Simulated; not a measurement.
# Pt6Ce2, PBE: a self-consistent calculation at fixed positions

Program: an electronic-structure code (development build), plane waves with its own PAW datasets. The cell is a known structure type with other elements put in, at an estimated volume. It was generated, and needn't be a real material.

## Input

Lengths are in Å, energies in eV and positions fractional. Keys for the starting density, mixing and convergence are left out.

```yaml
crystal:
  lattice:
    - [0.0, 4.381312, 0.0]
    - [4.381312, 0.0, 0.0]
    - [2.190656, 2.190656, -8.67529]
  atoms:
    - { symbol: Pt, position: [0.75, 0.25, 0.5] }
    - { symbol: Pt, position: [0.25, 0.75, 0.5] }
    - { symbol: Pt, position: [0.5, 0.0, 0.0] }
    - { symbol: Pt, position: [0.0, 0.5, 0.0] }
    - { symbol: Pt, position: [0.3745, 0.3745, 0.251] }
    - { symbol: Pt, position: [0.6255, 0.6255, 0.749] }
    - { symbol: Ce, position: [0.12465, 0.12465, 0.7507] }
    - { symbol: Ce, position: [0.87535, 0.87535, 0.2493] }
kpoints:
  mp_grid: { grid: [4, 4, 2], shift: [0.5, 0.5, 0.0] }
magnetization:
  spin_polarized: false
scf:
  occupations: { method: fermi_dirac }
  lower_state_search: "off"
hamiltonian:
  pseudopotentials: { kind: paw }
  xc: pbe
basis:
  ecutwfc: 420
```

## Result

- Free energy: -88295.4823 eV per cell, -11036.9353 eV per atom (its zero depends on the PAW datasets)
- Energy extrapolated to zero smearing: -88295.2960 eV per cell
- Valence electrons: 132
- k-points at the start of the run: 12
- Spin: not polarised

Electrons near each atom are the smooth valence density's integral over a sphere (radii in Å: Pt 1.40, Ce 1.40). The spheres may overlap, only waves up to 11 Å⁻¹ are summed, and the values aren't ionic charges.

| Atom | Electrons |
|---|---|
| Pt 1 | 16.77 |
| Pt 2 | 16.77 |
| Pt 3 | 16.78 |
| Pt 4 | 16.78 |
| Pt 5 | 16.78 |
| Pt 6 | 16.78 |
| Ce 7 | 9.33 |
| Ce 8 | 9.33 |

Long-wave Fourier components of the smooth valence density, as its integral over the cell times exp(-iG·r), in electrons:

| h k l | d, Å | Re | Im |
|---|---|---|---|
| 0 0 1 | 8.675 | -0.15 | 0.00 |
| 0 0 2 | 4.338 | 13.5 | 0.00 |
| 0 1 0 | 4.248 | -9.43 | 0.00 |
| 0 1 1 | 4.248 | -9.43 | 0.00 |
| 1 0 0 | 4.248 | -9.43 | 0.00 |
| 1 0 1 | 4.248 | -9.43 | 0.00 |
| 0 1 2 | 3.492 | 9.52 | 0.00 |
| 0 1 -1 | 3.492 | 9.52 | 0.00 |
| 1 0 2 | 3.492 | 9.52 | 0.00 |
| 1 0 -1 | 3.492 | 9.52 | 0.00 |
| 1 1 1 | 3.098 | -12.8 | 0.00 |
| 1 -1 0 | 3.098 | -12.8 | 0.00 |
| 1 1 0 | 2.918 | -0.10 | 0.00 |
| 1 1 2 | 2.918 | -0.10 | 0.00 |

This state isn't known to be the ground state.
